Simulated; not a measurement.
# Co2VGa, PBE: a self-consistent calculation at fixed positions

Program: an electronic-structure code (development build), plane waves with its own PAW datasets. The cell matches entry 1524871 of the Crystallography Open Database, at 1.028 times its volume per atom.

## Input

Lengths are in Å, energies in eV and positions fractional. Keys for the starting density, mixing and convergence are left out.

```yaml
crystal:
  lattice:
    - [0.0, 2.917928, 2.917928]
    - [2.917928, 0.0, 2.917928]
    - [2.917928, 2.917928, 0.0]
  atoms:
    - { symbol: Co, position: [0.25, 0.25, 0.25] }
    - { symbol: Co, position: [0.75, 0.75, 0.75] }
    - { symbol: V, position: [0.5, 0.5, 0.5] }
    - { symbol: Ga, position: [0.0, 0.0, 0.0] }
kpoints:
  mp_grid: { grid: [5, 5, 5], shift: [0.0, 0.0, 0.0] }
magnetization:
  spin_polarized: false
scf:
  occupations: { method: fermi_dirac }
  lower_state_search: "off"
hamiltonian:
  pseudopotentials: { kind: paw }
  xc: pbe
basis:
  ecutwfc: 420
```

## Result

- Free energy: -16948.7699 eV per cell, -4237.1925 eV per atom (its zero depends on the PAW datasets)
- Energy extrapolated to zero smearing: -16948.6595 eV per cell
- Valence electrons: 60
- k-points at the start of the run: 10
- Spin: not polarised

Electrons near each atom are the smooth valence density's integral over a sphere (radii in Å: Co 1.39, V 1.40, Ga 1.40). The spheres may overlap, only waves up to 11 Å⁻¹ are summed, and the values aren't ionic charges.

| Atom | Electrons |
|---|---|
| Co 1 | 17.06 |
| Co 2 | 17.06 |
| V 3 | 12.53 |
| Ga 4 | 12.62 |

Long-wave Fourier components of the smooth valence density, as its integral over the cell times exp(-iG·r), in electrons:

| h k l | d, Å | Re | Im |
|---|---|---|---|
| 0 1 0 | 3.369 | 0.66 | 0.00 |
| 1 0 0 | 3.369 | 0.66 | 0.00 |
| 0 0 1 | 3.369 | 0.66 | 0.00 |
| 1 1 1 | 3.369 | 0.66 | 0.00 |
| 0 1 1 | 2.918 | -7.80 | 0.00 |
| 1 0 1 | 2.918 | -7.80 | 0.00 |
| 1 1 0 | 2.918 | -7.80 | 0.00 |
| 0 1 -1 | 2.063 | 32.5 | 0.00 |
| 1 0 -1 | 2.063 | 32.5 | 0.00 |
| 1 1 2 | 2.063 | 32.5 | 0.00 |
| 1 2 1 | 2.063 | 32.5 | 0.00 |
| 1 -1 0 | 2.063 | 32.5 | 0.00 |
| 2 1 1 | 2.063 | 32.5 | 0.00 |
| 0 1 2 | 1.760 | 1.44 | 0.00 |

This state isn't known to be the ground state.
